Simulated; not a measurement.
# O8Ni3Mn4V2Se4, a composed functional: a self-consistent calculation at fixed positions

Program: an electronic-structure code (development build), plane waves with its own PAW datasets. The cell is a stack of two films. It was generated, and needn't be a real material.

## Input

Lengths are in Å, energies in eV and positions fractional. Keys for the starting density, mixing and convergence are left out.

```yaml
crystal:
  lattice:
    - [6.049343, -0.088648, -0.003538]
    - [3.0297, -5.62499, -0.179917]
    - [-0.004862, 0.264979, 8.241825]
  atoms:
    - { symbol: O, position: [0.157401, 0.571632, 0.466602] }
    - { symbol: O, position: [0.004167, 0.866081, 0.186782] }
    - { symbol: O, position: [0.184607, 0.02551, 0.461014] }
    - { symbol: O, position: [0.637389, 0.066508, 0.479076] }
    - { symbol: O, position: [0.598031, 0.590447, 0.458119] }
    - { symbol: O, position: [0.450285, 0.900263, 0.176149] }
    - { symbol: O, position: [0.982793, 0.395841, 0.170532] }
    - { symbol: O, position: [0.468069, 0.418447, 0.190453] }
    - { symbol: Ni, position: [0.647925, 0.054217, 0.255992], spin: 2.0 }
    - { symbol: Ni, position: [0.96495, 0.404781, 0.400089], spin: 2.0 }
    - { symbol: Mn, position: [0.158417, 0.553335, 0.063064], spin: 4.5 }
    - { symbol: Mn, position: [0.667025, 0.55248, 0.053347], spin: 4.5 }
    - { symbol: Mn, position: [0.144937, 0.076991, 0.056588], spin: 4.5 }
    - { symbol: Mn, position: [0.331155, 0.715619, 0.318115], spin: 4.5 }
    - { symbol: Ni, position: [0.900838, 0.359488, 0.766428], spin: 2.0 }
    - { symbol: V, position: [0.149153, 0.916706, 0.668764], spin: 2.0 }
    - { symbol: V, position: [0.573077, 0.862238, 0.889564], spin: 2.0 }
    - { symbol: Se, position: [0.850403, 0.738134, 0.618542] }
    - { symbol: Se, position: [0.896541, 0.041343, 0.909647] }
    - { symbol: Se, position: [0.438127, 0.580173, 0.819836] }
    - { symbol: Se, position: [0.328203, 0.167836, 0.714933] }
kpoints:
  mp_grid: { grid: [4, 3, 3], shift: [0.5, 0.0, 0.5] }
magnetization:
  spin_polarized: true
scf:
  occupations: { method: fermi_dirac, width: 0.0137 }
hamiltonian:
  pseudopotentials: { kind: paw }
  xc: { exchange: pbe, correlation: pbe }
basis:
  ecutwfc: 420
```

## Result

- Free energy: -65346.1294 eV per cell, -3111.7204 eV per atom (its zero depends on the PAW datasets)
- Energy extrapolated to zero smearing: -65346.1260 eV per cell
- Valence electrons: 252
- k-points at the start of the run: 18
- Spin: collinear

Electrons near each atom are the smooth valence density's integral over a sphere (radii in Å: O 0.95, Ni 1.38, Mn 1.40, V 1.40, Se 1.40). The spheres may overlap, only waves up to 11 Å⁻¹ are summed, and the values aren't ionic charges. The spin moments are the program's own, from other spheres that don't overlap.

| Atom | Electrons | Spin moment, μB |
|---|---|---|
| O 1 | 5.56 | -0.13 |
| O 2 | 5.67 | -0.09 |
| O 3 | 5.58 | -0.08 |
| O 4 | 5.46 | -0.29 |
| O 5 | 5.56 | -0.12 |
| O 6 | 5.67 | 0.04 |
| O 7 | 5.74 | -0.01 |
| O 8 | 5.67 | -0.02 |
| Ni 9 | 17.78 | -1.23 |
| Ni 10 | 17.72 | -1.19 |
| Mn 11 | 14.55 | -3.32 |
| Mn 12 | 14.82 | 2.89 |
| Mn 13 | 15.20 | 2.75 |
| Mn 14 | 15.17 | 2.56 |
| Ni 15 | 17.75 | 0.11 |
| V 16 | 12.61 | 0.68 |
| V 17 | 12.48 | -1.21 |
| Se 18 | 15.06 | 0.00 |
| Se 19 | 15.63 | -0.02 |
| Se 20 | 15.39 | 0.03 |
| Se 21 | 15.19 | 0.05 |

Long-wave Fourier components of the smooth valence density, as its integral over the cell times exp(-iG·r), in electrons:

| h k l | d, Å | Re | Im |
|---|---|---|---|
| 0 0 1 | 8.229 | 16.1 | 1.15 |
| 0 1 0 | 5.571 | -0.72 | 10.4 |
| 1 1 0 | 5.351 | 0.10 | -27.9 |
| 1 0 0 | 5.282 | 15.4 | -1.73 |
| 0 1 -1 | 4.757 | -1.33 | -7.66 |
| 1 1 -1 | 4.552 | 2.36 | -4.86 |
| 1 0 1 | 4.507 | -10.6 | 10.4 |
| 0 1 1 | 4.482 | 7.26 | 3.28 |
| 1 1 1 | 4.423 | 35.3 | -9.89 |
| 1 0 -1 | 4.386 | -5.75 | -7.05 |
| 0 0 2 | 4.115 | -17.5 | 1.76 |
| 0 1 -2 | 3.416 | -15.9 | 18.3 |
| 1 1 -2 | 3.312 | -14.4 | -21.8 |
| 1 0 2 | 3.294 | 6.83 | -10.2 |

This state isn't known to be the ground state.
